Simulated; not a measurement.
# TmSe2Na, PBE: a self-consistent calculation at fixed positions

Program: an electronic-structure code (development build), plane waves with its own PAW datasets. The cell is a known structure type with other elements put in, then strained and with its atoms displaced. It was generated, and needn't be a real material.

## Input

Lengths are in Å, energies in eV and positions fractional. Keys for the starting density, mixing and convergence are left out.

```yaml
crystal:
  lattice:
    - [4.186843, 0.025057, 0.018664]
    - [-2.071722, 3.603283, -0.0359]
    - [-2.054782, 1.141119, 7.008483]
  atoms:
    - { symbol: Tm, position: [0.980741, 0.013545, 0.99378] }
    - { symbol: Se, position: [0.252792, 0.689924, 0.789959] }
    - { symbol: Se, position: [0.752892, 0.257186, 0.237019] }
    - { symbol: Na, position: [0.544709, 0.513828, 0.511559] }
kpoints:
  mp_grid: { grid: [5, 5, 3], shift: [0.5, 0.0, 0.5] }
magnetization:
  spin_polarized: false
scf:
  occupations: { method: fermi_dirac }
  lower_state_search: "off"
hamiltonian:
  pseudopotentials: { kind: paw }
  xc: pbe
basis:
  ecutwfc: 420
```

## Result

- Free energy: -25341.7817 eV per cell, -6335.4454 eV per atom (its zero depends on the PAW datasets)
- Energy extrapolated to zero smearing: -25341.5701 eV per cell
- Valence electrons: 64
- k-points at the start of the run: 38
- Spin: not polarised

Electrons near each atom are the smooth valence density's integral over a sphere (radii in Å: Tm 1.40, Se 1.40, Na 1.40). The spheres may overlap, only waves up to 11 Å⁻¹ are summed, and the values aren't ionic charges.

| Atom | Electrons |
|---|---|
| Tm 1 | 20.82 |
| Se 2 | 15.12 |
| Se 3 | 15.00 |
| Na 4 | 8.21 |

Long-wave Fourier components of the smooth valence density, as its integral over the cell times exp(-iG·r), in electrons:

| h k l | d, Å | Re | Im |
|---|---|---|---|
| 0 0 1 | 7.026 | 17.6 | 0.98 |
| 1 0 0 | 3.589 | 10.3 | 4.03 |
| 0 1 0 | 3.572 | 5.01 | -1.68 |
| 1 -1 -1 | 3.544 | 10.9 | 3.63 |
| 0 0 2 | 3.513 | 1.60 | 4.16 |
| 1 0 -1 | 3.442 | 0.28 | -1.64 |
| 1 -1 0 | 3.426 | 0.56 | 6.37 |
| 0 1 1 | 3.404 | 0.14 | -3.82 |
| 0 1 -1 | 3.002 | 41.9 | 3.01 |
| 1 0 1 | 2.997 | 43.1 | -2.00 |
| 1 -1 -2 | 2.954 | 43.5 | 1.35 |
| 1 -1 1 | 2.760 | 0.99 | 7.37 |
| 1 0 -2 | 2.755 | 1.90 | 0.51 |
| 0 1 2 | 2.724 | 6.15 | 1.35 |

This state isn't known to be the ground state.
